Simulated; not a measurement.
# C6Sc2Al6, PBE: a self-consistent calculation at fixed positions

Program: an electronic-structure code (development build), plane waves with its own PAW datasets. The cell is strained, with displaced atoms. It was generated, and needn't be a real material.

## Input

Lengths are in Å, energies in eV and positions fractional. Keys for the starting density, mixing and convergence are left out.

```yaml
crystal:
  lattice:
    - [3.334792, 0.001335, 0.01957]
    - [-1.66624, 2.83717, 0.025352]
    - [0.097857, 0.202878, 16.582796]
  atoms:
    - { symbol: C, position: [0.360655, 0.654567, 0.261256] }
    - { symbol: C, position: [0.604352, 0.264514, 0.755022] }
    - { symbol: C, position: [0.291808, 0.708691, 0.599064] }
    - { symbol: C, position: [0.629929, 0.321091, 0.085546] }
    - { symbol: C, position: [0.342015, 0.617475, 0.900678] }
    - { symbol: C, position: [0.66829, 0.339095, 0.412447] }
    - { symbol: Sc, position: [0.022047, 0.027713, 0.997979] }
    - { symbol: Sc, position: [0.99338, 0.979948, 0.496657] }
    - { symbol: Al, position: [0.416757, 0.6561, 0.124019] }
    - { symbol: Al, position: [0.701508, 0.372174, 0.622086] }
    - { symbol: Al, position: [0.301278, 0.693359, 0.372163] }
    - { symbol: Al, position: [0.71936, 0.369095, 0.872087] }
    - { symbol: Al, position: [0.241247, 0.596931, 0.750808] }
    - { symbol: Al, position: [0.662588, 0.334533, 0.257435] }
kpoints:
  mp_grid: { grid: [6, 6, 1], shift: [0.5, 0.0, 0.0] }
magnetization:
  spin_polarized: false
scf:
  occupations: { method: fermi_dirac }
  lower_state_search: "off"
hamiltonian:
  pseudopotentials: { kind: paw }
  xc: pbe
basis:
  ecutwfc: 420
```

## Result

- Free energy: -9002.7218 eV per cell, -643.0516 eV per atom (its zero depends on the PAW datasets)
- Energy extrapolated to zero smearing: -9002.6926 eV per cell
- Valence electrons: 64
- k-points at the start of the run: 18
- Spin: not polarised

Electrons near each atom are the smooth valence density's integral over a sphere (radii in Å: C 1.06, Sc 1.40, Al 1.40). The spheres may overlap, only waves up to 11 Å⁻¹ are summed, and the values aren't ionic charges.

| Atom | Electrons |
|---|---|
| C 1 | 4.22 |
| C 2 | 4.16 |
| C 3 | 4.01 |
| C 4 | 4.01 |
| C 5 | 3.99 |
| C 6 | 3.97 |
| Sc 7 | 9.87 |
| Sc 8 | 9.87 |
| Al 9 | 3.07 |
| Al 10 | 3.26 |
| Al 11 | 3.34 |
| Al 12 | 3.34 |
| Al 13 | 3.21 |
| Al 14 | 3.18 |

Long-wave Fourier components of the smooth valence density, as its integral over the cell times exp(-iG·r), in electrons:

| h k l | d, Å | Re | Im |
|---|---|---|---|
| 0 0 1 | 16.578 | -0.27 | 0.45 |
| 0 0 2 | 8.289 | 13.5 | 1.77 |
| 0 0 3 | 5.526 | 0.74 | -0.58 |
| 0 0 4 | 4.144 | 11.1 | -0.98 |
| 0 0 5 | 3.316 | -0.61 | -2.22 |
| 1 0 0 | 2.876 | 2.99 | -1.36 |
| 1 -1 0 | 2.874 | 4.50 | -0.88 |
| 1 0 1 | 2.844 | -0.23 | -0.41 |
| 0 1 0 | 2.837 | 4.23 | -0.96 |
| 1 -1 -1 | 2.833 | 1.59 | 2.75 |
| 1 -1 1 | 2.831 | 2.30 | 0.15 |
| 1 0 -1 | 2.823 | -2.03 | -1.23 |
| 0 1 1 | 2.808 | -0.39 | -2.14 |
| 0 1 -1 | 2.785 | -1.09 | -3.35 |

This state isn't known to be the ground state.
